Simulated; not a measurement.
# Nb4S8Sb, r2SCAN: a self-consistent calculation at fixed positions

Program: an electronic-structure code (development build), plane waves with its own PAW datasets. The cell is a known structure type with other elements put in, at an estimated volume. It was generated, and needn't be a real material.

## Input

Lengths are in Å, energies in eV and positions fractional. Keys for the starting density, mixing and convergence are left out.

```yaml
crystal:
  lattice:
    - [0.0, 4.994051, 4.994051]
    - [4.994051, 0.0, 4.994051]
    - [4.994051, 4.994051, 0.0]
  atoms:
    - { symbol: Nb, position: [0.3969, 0.3969, 0.3969] }
    - { symbol: Nb, position: [0.8093, 0.3969, 0.3969] }
    - { symbol: Nb, position: [0.3969, 0.3969, 0.8093] }
    - { symbol: Nb, position: [0.3969, 0.8093, 0.3969] }
    - { symbol: S, position: [0.6357, 0.6357, 0.6357] }
    - { symbol: S, position: [0.0929, 0.6357, 0.6357] }
    - { symbol: S, position: [0.6357, 0.6357, 0.0929] }
    - { symbol: S, position: [0.6357, 0.0929, 0.6357] }
    - { symbol: S, position: [0.1344, 0.1344, 0.1344] }
    - { symbol: S, position: [0.5968, 0.1344, 0.1344] }
    - { symbol: S, position: [0.1344, 0.1344, 0.5968] }
    - { symbol: S, position: [0.1344, 0.5968, 0.1344] }
    - { symbol: Sb, position: [0.0, 0.0, 0.0] }
kpoints:
  mp_grid: { grid: [3, 3, 3], shift: [0.0, 0.0, 0.0] }
magnetization:
  spin_polarized: false
scf:
  occupations: { method: fermi_dirac, width: 0.0163 }
  lower_state_search: "off"
hamiltonian:
  pseudopotentials: { kind: paw }
  xc: r2scan
basis:
  ecutwfc: 500
```

## Result

- Free energy: -32012.1074 eV per cell, -2462.4698 eV per atom (its zero depends on the PAW datasets)
- Energy extrapolated to zero smearing: -32012.0996 eV per cell
- Valence electrons: 115
- k-points at the start of the run: 4
- Spin: not polarised

Electrons near each atom are the smooth valence density's integral over a sphere (radii in Å: Nb 1.40, S 1.32, Sb 1.40). The spheres may overlap, only waves up to 11 Å⁻¹ are summed, and the values aren't ionic charges.

| Atom | Electrons |
|---|---|
| Nb 1 | 11.49 |
| Nb 2 | 11.49 |
| Nb 3 | 11.49 |
| Nb 4 | 11.49 |
| S 5 | 5.52 |
| S 6 | 5.52 |
| S 7 | 5.52 |
| S 8 | 5.52 |
| S 9 | 5.53 |
| S 10 | 5.53 |
| S 11 | 5.53 |
| S 12 | 5.53 |
| Sb 13 | 13.42 |

Long-wave Fourier components of the smooth valence density, as its integral over the cell times exp(-iG·r), in electrons:

| h k l | d, Å | Re | Im |
|---|---|---|---|
| 0 1 0 | 5.767 | -9.02 | -9.02 |
| 1 0 0 | 5.767 | -9.02 | -9.02 |
| 0 0 1 | 5.767 | -9.02 | -9.02 |
| 1 1 1 | 5.767 | -9.02 | 9.02 |
| 0 1 1 | 4.994 | 18.3 | 0.00 |
| 1 0 1 | 4.994 | 18.3 | 0.00 |
| 1 1 0 | 4.994 | 18.3 | 0.00 |
| 1 -1 0 | 3.531 | 12.6 | 0.00 |
| 0 1 -1 | 3.531 | 12.6 | 0.00 |
| 1 0 -1 | 3.531 | 12.6 | 0.00 |
| 1 2 1 | 3.531 | 12.6 | 0.00 |
| 2 1 1 | 3.531 | 12.6 | 0.00 |
| 1 1 2 | 3.531 | 12.6 | 0.00 |
| 0 1 2 | 3.011 | 15.0 | -9.26 |

This state isn't known to be the ground state.
